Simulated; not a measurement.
# Si4Gd4Co2, PBE: a self-consistent calculation at fixed positions

Program: an electronic-structure code (development build), plane waves with its own PAW datasets. The cell is strained, with displaced atoms. It was generated, and needn't be a real material.

## Input

Lengths are in Å, energies in eV and positions fractional. Keys for the starting density, mixing and convergence are left out.

```yaml
crystal:
  lattice:
    - [0.022144, 4.167727, 0.004787]
    - [5.272945, -2.055768, 0.017756]
    - [-0.402479, 2.071716, -8.697919]
  atoms:
    - { symbol: Si, position: [0.36483, 0.273886, 0.576832] }
    - { symbol: Si, position: [0.67954, 0.720332, 0.429287] }
    - { symbol: Gd, position: [0.206744, 0.286218, 0.886491] }
    - { symbol: Gd, position: [0.772406, 0.686278, 0.116123] }
    - { symbol: Gd, position: [0.02142, 0.657143, 0.655021] }
    - { symbol: Gd, position: [0.972582, 0.31318, 0.327627] }
    - { symbol: Co, position: [0.320712, 0.948887, 0.375639] }
    - { symbol: Co, position: [0.723998, 0.070323, 0.629822] }
    - { symbol: Si, position: [0.474757, 0.843072, 0.881495] }
    - { symbol: Si, position: [0.435284, 0.142029, 0.120751] }
kpoints:
  mp_grid: { grid: [5, 4, 2], shift: [0.5, 0.0, 0.5] }
magnetization:
  spin_polarized: false
scf:
  occupations: { method: fermi_dirac }
  lower_state_search: "off"
hamiltonian:
  pseudopotentials: { kind: paw }
  xc: pbe
basis:
  ecutwfc: 420
```

## Result

- Free energy: -50102.4436 eV per cell, -5010.2444 eV per atom (its zero depends on the PAW datasets)
- Energy extrapolated to zero smearing: -50100.8734 eV per cell
- Valence electrons: 122
- k-points at the start of the run: 20
- Spin: not polarised

Electrons near each atom are the smooth valence density's integral over a sphere (radii in Å: Si 1.40, Gd 1.40, Co 1.39). The spheres may overlap, only waves up to 11 Å⁻¹ are summed, and the values aren't ionic charges.

| Atom | Electrons |
|---|---|
| Si 1 | 3.59 |
| Si 2 | 3.53 |
| Gd 3 | 15.96 |
| Gd 4 | 15.93 |
| Gd 5 | 15.98 |
| Gd 6 | 16.01 |
| Co 7 | 16.77 |
| Co 8 | 16.75 |
| Si 9 | 3.35 |
| Si 10 | 3.45 |

Long-wave Fourier components of the smooth valence density, as its integral over the cell times exp(-iG·r), in electrons:

| h k l | d, Å | Re | Im |
|---|---|---|---|
| 0 0 1 | 8.699 | -16.1 | -0.66 |
| 0 1 0 | 5.277 | 7.88 | -3.68 |
| 0 1 -1 | 4.618 | -19.8 | 0.20 |
| 0 1 1 | 4.412 | -12.0 | -0.39 |
| 0 0 2 | 4.349 | -7.00 | -1.52 |
| 1 0 0 | 3.814 | 16.0 | 1.20 |
| 1 -1 1 | 3.784 | 24.1 | -0.83 |
| 1 0 1 | 3.780 | -2.31 | 1.17 |
| 1 -1 0 | 3.757 | -9.29 | 1.10 |
| 0 1 -2 | 3.444 | -21.9 | -2.10 |
| 0 1 2 | 3.275 | 27.4 | 6.99 |
| 1 0 -1 | 3.263 | -3.63 | -3.80 |
| 1 -1 2 | 3.240 | 0.64 | -3.11 |
| 1 0 2 | 3.200 | 30.7 | -4.63 |

This state isn't known to be the ground state.
